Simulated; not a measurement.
# LaSiAl2W2, PBE: a self-consistent calculation at fixed positions

Program: an electronic-structure code (development build), plane waves with its own PAW datasets. The cell is a known structure type with other elements put in, at an estimated volume. It was generated, and needn't be a real material.

## Input

Lengths are in Å, energies in eV and positions fractional. Keys for the starting density, mixing and convergence are left out.

```yaml
crystal:
  lattice:
    - [4.394364, 0.0, 0.0]
    - [0.0, 4.394364, 0.0]
    - [0.0, 0.0, 5.908517]
  atoms:
    - { symbol: La, position: [0.0, 0.0, 0.5] }
    - { symbol: Si, position: [0.0, 0.0, 0.0] }
    - { symbol: Al, position: [0.5, 0.5, 0.2537] }
    - { symbol: Al, position: [0.5, 0.5, 0.7463] }
    - { symbol: W, position: [0.0, 0.5, 0.0] }
    - { symbol: W, position: [0.5, 0.0, 0.0] }
kpoints:
  mp_grid: { grid: [4, 4, 3], shift: [0.0, 0.0, 0.0] }
magnetization:
  spin_polarized: false
scf:
  occupations: { method: fermi_dirac }
  lower_state_search: "off"
hamiltonian:
  pseudopotentials: { kind: paw }
  xc: pbe
basis:
  ecutwfc: 420
```

## Result

- Free energy: -28729.4464 eV per cell, -4788.2411 eV per atom (its zero depends on the PAW datasets)
- Energy extrapolated to zero smearing: -28729.3934 eV per cell
- Valence electrons: 49
- k-points at the start of the run: 12
- Spin: not polarised

Electrons near each atom are the smooth valence density's integral over a sphere (radii in Å: La 1.40, Si 1.40, Al 1.40, W 1.40). The spheres may overlap, only waves up to 11 Å⁻¹ are summed, and the values aren't ionic charges.

| Atom | Electrons |
|---|---|
| La 1 | 8.20 |
| Si 2 | 5.08 |
| Al 3 | 2.32 |
| Al 4 | 2.32 |
| W 5 | 12.87 |
| W 6 | 12.87 |

Long-wave Fourier components of the smooth valence density, as its integral over the cell times exp(-iG·r), in electrons:

| h k l | d, Å | Re | Im |
|---|---|---|---|
| 0 0 1 | 5.909 | 18.2 | 0.00 |
| 0 1 0 | 4.394 | 5.97 | 0.00 |
| 1 0 0 | 4.394 | 5.97 | 0.00 |
| 0 1 1 | 3.526 | -3.41 | 0.00 |
| 0 1 -1 | 3.526 | -3.41 | 0.00 |
| 1 0 1 | 3.526 | -3.41 | 0.00 |
| 1 0 -1 | 3.526 | -3.41 | 0.00 |
| 1 1 0 | 3.107 | -8.63 | 0.00 |
| 1 -1 0 | 3.107 | -8.63 | 0.00 |
| 0 0 2 | 2.954 | 18.4 | 0.00 |
| 1 1 1 | 2.750 | -15.7 | 0.00 |
| 1 1 -1 | 2.750 | -15.7 | 0.00 |
| 1 -1 1 | 2.750 | -15.7 | 0.00 |
| 1 -1 -1 | 2.750 | -15.7 | 0.00 |

This state isn't known to be the ground state.
